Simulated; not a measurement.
# Co2Pr2Os, a composed functional: a self-consistent calculation at fixed positions

Program: an electronic-structure code (development build), plane waves with its own PAW datasets. The cell is a known structure type with other elements put in, at an estimated volume. It was generated, and needn't be a real material.

## Input

Lengths are in Å, energies in eV and positions fractional. Keys for the starting density, mixing and convergence are left out.

```yaml
crystal:
  lattice:
    - [0.0, 5.493514, 0.0]
    - [4.099879, 0.0, 0.0]
    - [2.049939, 2.746757, -4.307672]
  atoms:
    - { symbol: Co, position: [0.7307, 0.5, 0.0] }
    - { symbol: Co, position: [0.2693, 0.5, 0.0] }
    - { symbol: Pr, position: [0.29762, 0.79762, 0.40476] }
    - { symbol: Pr, position: [0.70238, 0.20238, 0.59524] }
    - { symbol: Os, position: [0.0, 0.0, 0.0] }
kpoints:
  mp_grid: { grid: [4, 5, 4], shift: [0.0, 0.0, 0.5] }
magnetization:
  spin_polarized: false
scf:
  occupations: { method: gaussian, width: 0.028 }
  lower_state_search: "off"
hamiltonian:
  pseudopotentials: { kind: paw }
  xc:
    exchange: { pbe: { weight: 1.0, kappa: 0.506, mu: 0.2756 } }
    correlation: { pbe: { weight: 1.0, beta: 0.0707 } }
basis:
  ecutwfc: 420
```

## Result

- Free energy: -35668.4974 eV per cell, -7133.6995 eV per atom (its zero depends on the PAW datasets)
- Energy extrapolated to zero smearing: -35668.4928 eV per cell
- Valence electrons: 76
- k-points at the start of the run: 26
- Spin: not polarised

Electrons near each atom are the smooth valence density's integral over a sphere (radii in Å: Co 1.39, Pr 1.40, Os 1.40). The spheres may overlap, only waves up to 11 Å⁻¹ are summed, and the values aren't ionic charges.

| Atom | Electrons |
|---|---|
| Co 1 | 16.82 |
| Co 2 | 16.82 |
| Pr 3 | 10.49 |
| Pr 4 | 10.49 |
| Os 5 | 14.78 |

Long-wave Fourier components of the smooth valence density, as its integral over the cell times exp(-iG·r), in electrons:

| h k l | d, Å | Re | Im |
|---|---|---|---|
| 1 0 0 | 4.632 | 3.67 | 0.00 |
| 1 0 1 | 4.632 | 3.67 | 0.00 |
| 0 0 1 | 4.308 | 27.4 | 0.00 |
| 0 1 0 | 3.702 | -12.5 | 0.00 |
| 0 1 1 | 3.702 | -12.5 | 0.00 |
| 1 1 1 | 3.286 | 0.54 | 0.00 |
| 1 -1 0 | 3.286 | 0.54 | 0.00 |
| 2 0 1 | 2.747 | -5.37 | 0.00 |
| 1 1 0 | 2.612 | 17.9 | 0.00 |
| 1 1 2 | 2.612 | 17.9 | 0.00 |
| 1 -1 1 | 2.612 | 17.9 | 0.00 |
| 1 -1 -1 | 2.612 | 17.9 | 0.00 |
| 1 0 2 | 2.545 | 11.2 | 0.00 |
| 1 0 -1 | 2.545 | 11.2 | 0.00 |

This state isn't known to be the ground state.
